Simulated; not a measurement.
# Na4HgSn2, r2SCAN: a self-consistent calculation at fixed positions

Program: an electronic-structure code (development build), plane waves with its own PAW datasets. The cell is a known structure type with other elements put in, at an estimated volume. It was generated, and needn't be a real material.

## Input

Lengths are in Å, energies in eV and positions fractional. Keys for the starting density, mixing and convergence are left out.

```yaml
crystal:
  lattice:
    - [5.22041, 0.0, 0.0]
    - [-2.610205, 4.521013, 0.0]
    - [0.0, -3.014005, 8.842101]
  atoms:
    - { symbol: Na, position: [0.2075, 0.415, 0.6225] }
    - { symbol: Na, position: [0.7925, 0.585, 0.3775] }
    - { symbol: Hg, position: [0.0, 0.0, 0.0] }
    - { symbol: Sn, position: [0.0933, 0.1866, 0.2799] }
    - { symbol: Sn, position: [0.9067, 0.8134, 0.7201] }
    - { symbol: Na, position: [0.4019, 0.8038, 0.2057] }
    - { symbol: Na, position: [0.5981, 0.1962, 0.7943] }
kpoints:
  mp_grid: { grid: [4, 4, 2], shift: [0.0, 0.5, 0.5] }
magnetization:
  spin_polarized: false
scf:
  occupations: { method: fermi_dirac }
  lower_state_search: "off"
hamiltonian:
  pseudopotentials: { kind: paw }
  xc: r2scan
basis:
  ecutwfc: 500
```

## Result

- Free energy: -31859.6692 eV per cell, -4551.3813 eV per atom (its zero depends on the PAW datasets)
- Energy extrapolated to zero smearing: -31859.6077 eV per cell
- Valence electrons: 84
- k-points at the start of the run: 10
- Spin: not polarised

Electrons near each atom are the smooth valence density's integral over a sphere (radii in Å: Na 1.40, Hg 1.40, Sn 1.40). The spheres may overlap, only waves up to 11 Å⁻¹ are summed, and the values aren't ionic charges.

| Atom | Electrons |
|---|---|
| Na 1 | 8.30 |
| Na 2 | 8.30 |
| Hg 3 | 18.82 |
| Sn 4 | 12.42 |
| Sn 5 | 12.42 |
| Na 6 | 8.28 |
| Na 7 | 8.28 |

Long-wave Fourier components of the smooth valence density, as its integral over the cell times exp(-iG·r), in electrons:

| h k l | d, Å | Re | Im |
|---|---|---|---|
| 0 0 1 | 8.842 | 6.35 | 0.00 |
| 1 0 0 | 4.457 | 25.5 | 0.00 |
| 1 -1 0 | 4.457 | 25.5 | 0.00 |
| 0 1 -1 | 4.457 | 25.5 | 0.00 |
| 0 0 2 | 4.421 | -16.4 | 0.00 |
| 0 1 0 | 4.279 | 15.9 | 0.00 |
| 1 0 -1 | 4.279 | 15.9 | 0.00 |
| 1 -1 1 | 4.279 | 15.9 | 0.00 |
| 1 0 1 | 3.736 | -3.22 | 0.00 |
| 1 -1 -1 | 3.736 | -3.22 | 0.00 |
| 0 1 -2 | 3.736 | -3.24 | 0.00 |
| 0 1 1 | 3.441 | 23.5 | 0.00 |
| 1 0 -2 | 3.441 | 23.5 | 0.00 |
| 1 -1 2 | 3.441 | 23.5 | 0.00 |

This state isn't known to be the ground state.
